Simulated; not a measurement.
# Ba2As4, r2SCAN: a self-consistent calculation at fixed positions

Program: an electronic-structure code (development build), plane waves with its own PAW datasets. The cell is a known structure type with other elements put in, at an estimated volume. It was generated, and needn't be a real material.

## Input

Lengths are in Å, energies in eV and positions fractional. Keys for the starting density, mixing and convergence are left out.

```yaml
crystal:
  lattice:
    - [4.878773, 0.0, 0.0]
    - [0.0, 4.105935, 0.0]
    - [-1.780401, 0.0, 8.708155]
  atoms:
    - { symbol: Ba, position: [0.41978, 0.25, 0.2847] }
    - { symbol: Ba, position: [0.58022, 0.75, 0.7153] }
    - { symbol: As, position: [0.82881, 0.25, 0.02234] }
    - { symbol: As, position: [0.17119, 0.75, 0.97766] }
    - { symbol: As, position: [0.0391, 0.25, 0.6047] }
    - { symbol: As, position: [0.9609, 0.75, 0.3953] }
kpoints:
  mp_grid: { grid: [4, 5, 2], shift: [0.0, 0.0, 0.0] }
magnetization:
  spin_polarized: false
scf:
  occupations: { method: fermi_dirac, width: 0.1396 }
  lower_state_search: "off"
hamiltonian:
  pseudopotentials: { kind: paw }
  xc: r2scan
basis:
  ecutwfc: 500
```

## Result

- Free energy: -31392.4301 eV per cell, -5232.0717 eV per atom (its zero depends on the PAW datasets)
- Energy extrapolated to zero smearing: -31392.4001 eV per cell
- Valence electrons: 80
- k-points at the start of the run: 18
- Spin: not polarised

Electrons near each atom are the smooth valence density's integral over a sphere (radii in Å: Ba 1.40, As 1.40). The spheres may overlap, only waves up to 11 Å⁻¹ are summed, and the values aren't ionic charges.

| Atom | Electrons |
|---|---|
| Ba 1 | 7.39 |
| Ba 2 | 7.39 |
| As 3 | 13.87 |
| As 4 | 13.87 |
| As 5 | 13.92 |
| As 6 | 13.92 |

Long-wave Fourier components of the smooth valence density, as the integral over the cell of the density times exp(-iG·r), in electrons:

| h k l | d, Å | Re | Im |
|---|---|---|---|
| 0 0 1 | 8.708 | 1.98 | 0.00 |
| 1 0 0 | 4.780 | 25.6 | 0.00 |
| 1 0 -1 | 4.596 | -6.19 | 0.00 |
| 0 0 2 | 4.354 | 19.1 | 0.00 |
| 1 0 1 | 3.876 | -3.41 | 0.00 |
| 0 1 1 | 3.714 | 1.57 | 0.00 |
| 0 1 -1 | 3.714 | -1.57 | 0.00 |
| 1 0 -2 | 3.598 | 20.8 | 0.00 |
| 1 1 0 | 3.115 | 9.72 | 0.00 |
| 1 -1 0 | 3.115 | -9.72 | 0.00 |
| 1 1 -1 | 3.062 | 5.79 | 0.00 |
| 1 -1 -1 | 3.062 | -5.79 | 0.00 |
| 0 1 2 | 2.987 | -22.2 | 0.00 |
| 0 1 -2 | 2.987 | 22.2 | 0.00 |

This state isn't known to be the ground state.
